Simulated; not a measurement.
# Rh4Y2, a composed functional: a self-consistent calculation at fixed positions

Program: an electronic-structure code (development build), plane waves with its own PAW datasets. The cell is strained, with displaced atoms. It was generated, and needn't be a real material.

## Input

Lengths are in Å, energies in eV and positions fractional. Keys for the starting density, mixing and convergence are left out.

```yaml
crystal:
  lattice:
    - [-0.006249, 3.84999, 3.841824]
    - [3.853542, -0.03224, 3.867815]
    - [3.821728, 3.844166, -0.000426]
  atoms:
    - { symbol: Rh, position: [0.631316, 0.619283, 0.606899], spin: 1.0 }
    - { symbol: Rh, position: [0.12715, 0.612126, 0.62495], spin: -1.0 }
    - { symbol: Rh, position: [0.635857, 0.607991, 0.1278], spin: 1.0 }
    - { symbol: Rh, position: [0.635025, 0.13052, 0.620809], spin: -1.0 }
    - { symbol: "Y", position: [0.007607, 0.983574, 0.006527] }
    - { symbol: "Y", position: [0.263965, 0.25282, 0.235101] }
kpoints:
  mp_grid: { grid: [2, 2, 2], shift: [0, 0, 0] }
magnetization:
  spin_polarized: true
scf:
  occupations: { method: fermi_dirac }
hamiltonian:
  pseudopotentials: { kind: paw }
  xc: { exchange: pbesol, correlation: pbesol, exx: { coeff: 0.099 } }
basis:
  ecutwfc: 420
```

## Result

The hybrid ran on the mesh above. Its free energy and density were then corrected to a 4×4×4 mesh, by adding the change that a PBEsol run showed between the two meshes.

- Free energy: -32993.6584 eV per cell, -5498.9431 eV per atom (its zero depends on the PAW datasets)
- Valence electrons: 90
- k-points at the start of the run: 8
- Spin: collinear
- Total spin moment of the cell: about 0.3 μB

Electrons near each atom are the smooth valence density's integral over a sphere (radii in Å: Rh 1.40, Y 1.40). The spheres may overlap, only waves up to 11 Å⁻¹ are summed, and the values aren't ionic charges. The spin moments are the program's own, from other spheres that don't overlap.

| Atom | Electrons | Spin moment, μB |
|---|---|---|
| Rh 1 | 16.26 | 0.12 |
| Rh 2 | 16.24 | 0.12 |
| Rh 3 | 16.26 | 0.12 |
| Rh 4 | 16.25 | 0.00 |
| Y 5 | 8.82 | -0.01 |
| Y 6 | 8.83 | -0.01 |

Long-wave Fourier components of the smooth valence density, as its integral over the cell times exp(-iG·r), in electrons:

| h k l | d, Å | Re | Im |
|---|---|---|---|
| 0 1 0 | 4.484 | -14.5 | 10.1 |
| 1 0 0 | 4.444 | -11.0 | 13.0 |
| 0 0 1 | 4.434 | -12.6 | 10.0 |
| 1 1 1 | 4.434 | -12.7 | -10.9 |
| 1 0 1 | 3.863 | 1.71 | -0.65 |
| 1 1 0 | 3.855 | 0.85 | 1.01 |
| 0 1 1 | 3.841 | 1.90 | 0.05 |
| 0 1 -1 | 2.738 | 9.13 | -0.46 |
| 1 -1 0 | 2.737 | 9.00 | -2.26 |
| 1 2 1 | 2.730 | 9.10 | 2.73 |
| 2 1 1 | 2.720 | 9.03 | -3.61 |
| 1 0 -1 | 2.712 | 8.85 | -2.59 |
| 1 1 2 | 2.710 | 9.25 | -1.74 |
| 1 -1 1 | 2.340 | 13.5 | -18.0 |

This state isn't known to be the ground state.
